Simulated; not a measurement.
# Si2O6Na4, a composed functional: a self-consistent calculation at fixed positions

Program: an electronic-structure code (development build), plane waves with its own PAW datasets. The cell is disordered. It was generated, and needn't be a real material.

## Input

Lengths are in Å, energies in eV and positions fractional. Keys for the starting density, mixing and convergence are left out.

```yaml
crystal:
  lattice:
    - [4.868162, -0.553707, -0.414381]
    - [-0.388044, 6.279327, -0.966888]
    - [0.076177, -0.159927, 5.29878]
  atoms:
    - { symbol: Si, position: [0.493376, 0.708954, 0.438497] }
    - { symbol: Si, position: [0.789778, 0.548145, 0.842915] }
    - { symbol: O, position: [0.262864, 0.13962, 0.625834] }
    - { symbol: O, position: [0.105514, 0.188047, 0.344399] }
    - { symbol: O, position: [0.483142, 0.001728, 0.343975] }
    - { symbol: O, position: [0.232093, 0.491206, 0.150452] }
    - { symbol: Na, position: [0.933645, 0.037771, 0.906924] }
    - { symbol: Na, position: [0.376351, 0.767898, 0.919964] }
    - { symbol: Na, position: [0.007728, 0.807242, 0.348343] }
    - { symbol: Na, position: [0.652141, 0.346004, 0.244611] }
    - { symbol: O, position: [0.810405, 0.115441, 0.500954] }
    - { symbol: O, position: [0.600234, 0.23347, 0.761732] }
kpoints:
  mp_grid: { grid: [4, 3, 4], shift: [0.0, 0.0, 0.0] }
magnetization:
  spin_polarized: false
scf:
  occupations: { method: tetrahedron }
  lower_state_search: "off"
hamiltonian:
  pseudopotentials: { kind: paw }
  xc:
    exchange: { pbe: { weight: 1.0, kappa: 0.553, mu: 0.1051 } }
    correlation: pbesol
basis:
  ecutwfc: 420
```

## Result

- Free energy: -10461.9050 eV per cell, -871.8254 eV per atom (its zero depends on the PAW datasets)
- Valence electrons: 80
- k-points at the start of the run: 26
- Spin: not polarised

Electrons near each atom are the smooth valence density's integral over a sphere (radii in Å: Si 1.40, O 0.95, Na 1.40). The spheres may overlap, only waves up to 11 Å⁻¹ are summed, and the values aren't ionic charges.

| Atom | Electrons |
|---|---|
| Si 1 | 3.23 |
| Si 2 | 2.97 |
| O 3 | 5.36 |
| O 4 | 5.37 |
| O 5 | 5.47 |
| O 6 | 5.44 |
| Na 7 | 8.40 |
| Na 8 | 8.54 |
| Na 9 | 8.60 |
| Na 10 | 8.46 |
| O 11 | 5.37 |
| O 12 | 5.46 |

Long-wave Fourier components of the smooth valence density, as the integral over the cell of the density times exp(-iG·r), in electrons:

| h k l | d, Å | Re | Im |
|---|---|---|---|
| 0 1 0 | 6.163 | 13.8 | -8.34 |
| 0 0 1 | 5.187 | -3.41 | -9.23 |
| 1 0 0 | 4.831 | -0.20 | -0.72 |
| 0 1 -1 | 4.418 | -9.59 | 1.19 |
| 1 -1 0 | 4.171 | -2.02 | -0.29 |
| 1 0 -1 | 3.723 | -1.39 | 0.87 |
| 0 1 1 | 3.633 | -7.17 | 13.6 |
| 1 1 0 | 3.517 | 16.5 | 2.87 |
| 1 0 1 | 3.374 | -3.77 | -5.83 |
| 1 -1 1 | 3.329 | -6.29 | 9.64 |
| 1 1 -1 | 3.196 | 3.62 | -2.53 |
| 1 -1 -1 | 3.178 | 1.77 | 7.57 |
| 0 2 0 | 3.081 | -7.02 | -4.36 |
| 0 2 -1 | 2.912 | -7.98 | 7.43 |

This state isn't known to be the ground state.
